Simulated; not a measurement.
# Cu4H4Au, PBE: a self-consistent calculation at fixed positions

Program: an electronic-structure code (development build), plane waves with its own PAW datasets. The cell is a crystal's, with a point defect. It was generated, and needn't be a real material.

## Input

Lengths are in Å, energies in eV and positions fractional. Keys for the starting density, mixing and convergence are left out.

```yaml
crystal:
  lattice:
    - [4.692205, 2.648371, 0.077318]
    - [-1.559421, 2.64032, -0.013345]
    - [0.072299, 0.017165, 4.985204]
  atoms:
    - { symbol: Cu, position: [0.127134, 0.486977, 0.993436] }
    - { symbol: Cu, position: [0.679715, 0.993475, 0.996681] }
    - { symbol: Cu, position: [0.348756, 0.998994, 0.517845] }
    - { symbol: Cu, position: [0.832564, 0.529438, 0.52636] }
    - { symbol: H, position: [0.171595, 0.520257, 0.406816] }
    - { symbol: H, position: [0.665409, 0.054718, 0.358049] }
    - { symbol: H, position: [0.340078, 0.964652, 0.867834] }
    - { symbol: H, position: [0.811362, 0.523871, 0.887393] }
    - { symbol: Au, position: [0.997767, 0.042145, 0.801544] }
kpoints:
  mp_grid: { grid: [4, 6, 4], shift: [0.0, 0.5, 0.0] }
magnetization:
  spin_polarized: false
scf:
  occupations: { method: fermi_dirac }
  lower_state_search: "off"
hamiltonian:
  pseudopotentials: { kind: paw }
  xc: pbe
basis:
  ecutwfc: 420
```

## Result

- Free energy: -39698.4724 eV per cell, -4410.9414 eV per atom (its zero depends on the PAW datasets)
- Energy extrapolated to zero smearing: -39698.4483 eV per cell
- Valence electrons: 99
- k-points at the start of the run: 48
- Spin: not polarised

Electrons near each atom are the smooth valence density's integral over a sphere (radii in Å: Cu 1.40, H 0.66, Au 1.40). The spheres may overlap, only waves up to 11 Å⁻¹ are summed, and the values aren't ionic charges.

| Atom | Electrons |
|---|---|
| Cu 1 | 21.12 |
| Cu 2 | 19.70 |
| Cu 3 | 18.70 |
| Cu 4 | 19.09 |
| H 5 | 0.62 |
| H 6 | 0.64 |
| H 7 | 0.67 |
| H 8 | 0.76 |
| Au 9 | 20.36 |

Long-wave Fourier components of the smooth valence density, as its integral over the cell times exp(-iG·r), in electrons:

| h k l | d, Å | Re | Im |
|---|---|---|---|
| 1 0 0 | 5.385 | 19.2 | 4.46 |
| 0 0 1 | 4.984 | 5.28 | 20.7 |
| 1 0 1 | 3.711 | 9.22 | 16.0 |
| 1 0 -1 | 3.607 | 10.5 | -10.8 |
| 0 1 0 | 3.066 | 11.8 | -0.83 |
| 2 0 0 | 2.693 | -11.3 | 0.69 |
| 1 -1 0 | 2.687 | -18.0 | 1.99 |
| 1 1 0 | 2.642 | -24.1 | -2.92 |
| 0 1 -1 | 2.621 | 1.08 | -12.1 |
| 0 1 1 | 2.602 | 4.79 | 4.52 |
| 0 0 2 | 2.492 | 44.2 | 2.37 |
| 2 0 1 | 2.398 | 1.08 | -37.7 |
| 1 -1 1 | 2.386 | 2.68 | 50.2 |
| 1 -1 -1 | 2.344 | 0.18 | 37.0 |

This state isn't known to be the ground state.
